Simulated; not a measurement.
# O6CaBa2W, a composed functional: a self-consistent calculation at fixed positions

Program: an electronic-structure code (development build), plane waves with its own PAW datasets. The cell is strained, with displaced atoms. It was generated, and needn't be a real material.

## Input

Lengths are in Å, energies in eV and positions fractional. Keys for the starting density, mixing and convergence are left out.

```yaml
crystal:
  lattice:
    - [0.016521, 5.819901, 0.021437]
    - [5.729405, 0.016521, -0.007542]
    - [2.878303, 2.903033, -4.066849]
  atoms:
    - { symbol: O, position: [0.281543, 0.176122, 0.996076] }
    - { symbol: O, position: [0.260117, 0.725912, 0.964251] }
    - { symbol: O, position: [0.722831, 0.771937, 0.980919] }
    - { symbol: O, position: [0.800012, 0.289434, 0.97292] }
    - { symbol: Ca, position: [0.533875, 0.474669, 0.008331] }
    - { symbol: Ba, position: [0.765383, 0.262211, 0.505449] }
    - { symbol: Ba, position: [0.271632, 0.729868, 0.476661] }
    - { symbol: W, position: [0.970597, 0.022137, 0.025105] }
    - { symbol: O, position: [0.212614, 0.236662, 0.577069] }
    - { symbol: O, position: [0.775784, 0.777154, 0.443283] }
kpoints:
  mp_grid: { grid: [4, 4, 5], shift: [0.0, 0.5, 0.5] }
magnetization:
  spin_polarized: true
scf:
  occupations: { method: fermi_dirac, width: 0.0995 }
hamiltonian:
  pseudopotentials: { kind: paw }
  xc: { exchange: r2scan, correlation: pbesol }
basis:
  ecutwfc: 500
```

## Result

- Free energy: -27614.1709 eV per cell, -2761.4171 eV per atom (its zero depends on the PAW datasets)
- Energy extrapolated to zero smearing: -27614.1708 eV per cell
- Valence electrons: 80
- k-points at the start of the run: 40
- Spin: collinear, with every site's spin moment under 0.01 μB

Electrons near each atom are the smooth valence density's integral over a sphere (radii in Å: O 0.95, Ca 1.40, Ba 1.40, W 1.40). The spheres may overlap, only waves up to 11 Å⁻¹ are summed, and the values aren't ionic charges.

| Atom | Electrons |
|---|---|
| O 1 | 5.80 |
| O 2 | 5.67 |
| O 3 | 5.77 |
| O 4 | 5.98 |
| Ca 5 | 9.57 |
| Ba 6 | 7.42 |
| Ba 7 | 7.46 |
| W 8 | 13.93 |
| O 9 | 5.87 |
| O 10 | 5.95 |

Long-wave Fourier components of the smooth valence density, as the integral over the cell of the density times exp(-iG·r), in electrons:

| h k l | d, Å | Re | Im |
|---|---|---|---|
| 1 0 0 | 4.752 | 3.79 | 3.08 |
| 1 0 1 | 4.719 | 3.49 | 2.06 |
| 0 1 1 | 4.692 | 7.78 | -3.30 |
| 0 1 0 | 4.681 | 3.67 | -1.84 |
| 1 1 1 | 4.095 | 15.8 | -4.82 |
| 0 0 1 | 4.074 | 17.0 | 1.08 |
| 1 -1 0 | 4.071 | 14.0 | 2.63 |
| 2 0 1 | 2.910 | 10.3 | -0.98 |
| 1 1 0 | 2.893 | 9.74 | -3.81 |
| 1 -1 -1 | 2.890 | 9.12 | 0.06 |
| 1 1 2 | 2.883 | 10.2 | -2.76 |
| 1 -1 1 | 2.869 | 8.37 | -3.11 |
| 0 2 1 | 2.865 | 11.0 | -5.91 |
| 2 1 1 | 2.481 | 5.68 | 1.36 |

This state isn't known to be the ground state.
